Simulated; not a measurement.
# NiFe, PBE: a self-consistent calculation at fixed positions

Program: an electronic-structure code (development build), plane waves with its own PAW datasets. The cell is a known structure type with other elements put in, at an estimated volume. It was generated, and needn't be a real material.

## Input

Lengths are in Å, energies in eV and positions fractional. Keys for the starting density, mixing and convergence are left out.

```yaml
crystal:
  lattice:
    - [2.58167724, 0.0, 0.0]
    - [0.0, 2.58167724, 0.0]
    - [0.0, 0.0, 3.65104296]
  atoms:
    - { symbol: Ni, position: [0.0, 0.0, 0.0], spin: 1.79, spin_axis: [0.0, 0.0, 1.0] }
    - { symbol: Fe, position: [0.5, 0.5, 0.5], spin: 3.58, spin_axis: [0.94389, 0.0, 0.33025] }
kpoints:
  mp_grid: { grid: [7, 7, 5], shift: [0.5, 0.5, 0.5] }
magnetization:
  noncollinear: true
  spin_orbit: false
scf:
  occupations: { method: fermi_dirac, width: 0.0419 }
hamiltonian:
  pseudopotentials: { kind: paw }
  xc: pbe
basis:
  ecutwfc: 420
```

## Result

The moments were held by a constraint that the input above leaves out: spin_locking {"lock_directions": true}.

- Free energy: -10320.1348 eV per cell, -5160.0674 eV per atom (its zero depends on the PAW datasets)
- Energy extrapolated to zero smearing: -10320.1309 eV per cell
- Valence electrons: 34
- k-points at the start of the run: 30
- Spin: spinor wavefunctions
- Total spin moment of the cell: about (2.6, 0.0, 1.4) μB

Electrons near each atom are the smooth valence density's integral over a sphere (radii in Å: Ni 1.38, Fe 1.40). The spheres may overlap, only waves up to 11 Å⁻¹ are summed, and the values aren't ionic charges. The spin moments are the program's own, under a smooth weight round each atom that overlaps its neighbours', so an atom can show some of a neighbour's spin and they needn't add up to the total.

| Atom | Electrons | Spin moment (x, y, z), μB |
|---|---|---|
| Ni 1 | 17.78 | 0.04, 0.00, 0.49 |
| Fe 2 | 15.75 | 2.51, 0.00, 0.88 |

Long-wave Fourier components of the smooth valence density, as its integral over the cell times exp(-iG·r), in electrons:

| h k l | d, Å | Re | Im |
|---|---|---|---|
| 0 0 1 | 3.651 | 2.19 | 0.00 |
| 0 1 0 | 2.582 | 2.21 | 0.00 |
| 1 0 0 | 2.582 | 2.21 | 0.00 |
| 0 1 1 | 2.108 | 19.7 | 0.00 |
| 0 1 -1 | 2.108 | 19.7 | 0.00 |
| 1 0 1 | 2.108 | 19.7 | 0.00 |
| 1 0 -1 | 2.108 | 19.7 | 0.00 |
| 1 1 0 | 1.825 | 17.2 | 0.00 |
| 1 -1 0 | 1.825 | 17.2 | 0.00 |
| 0 0 2 | 1.825 | 17.3 | 0.00 |
| 1 1 1 | 1.633 | 1.95 | 0.00 |
| 1 1 -1 | 1.633 | 1.95 | 0.00 |
| 1 -1 1 | 1.633 | 1.95 | 0.00 |
| 1 -1 -1 | 1.633 | 1.95 | 0.00 |
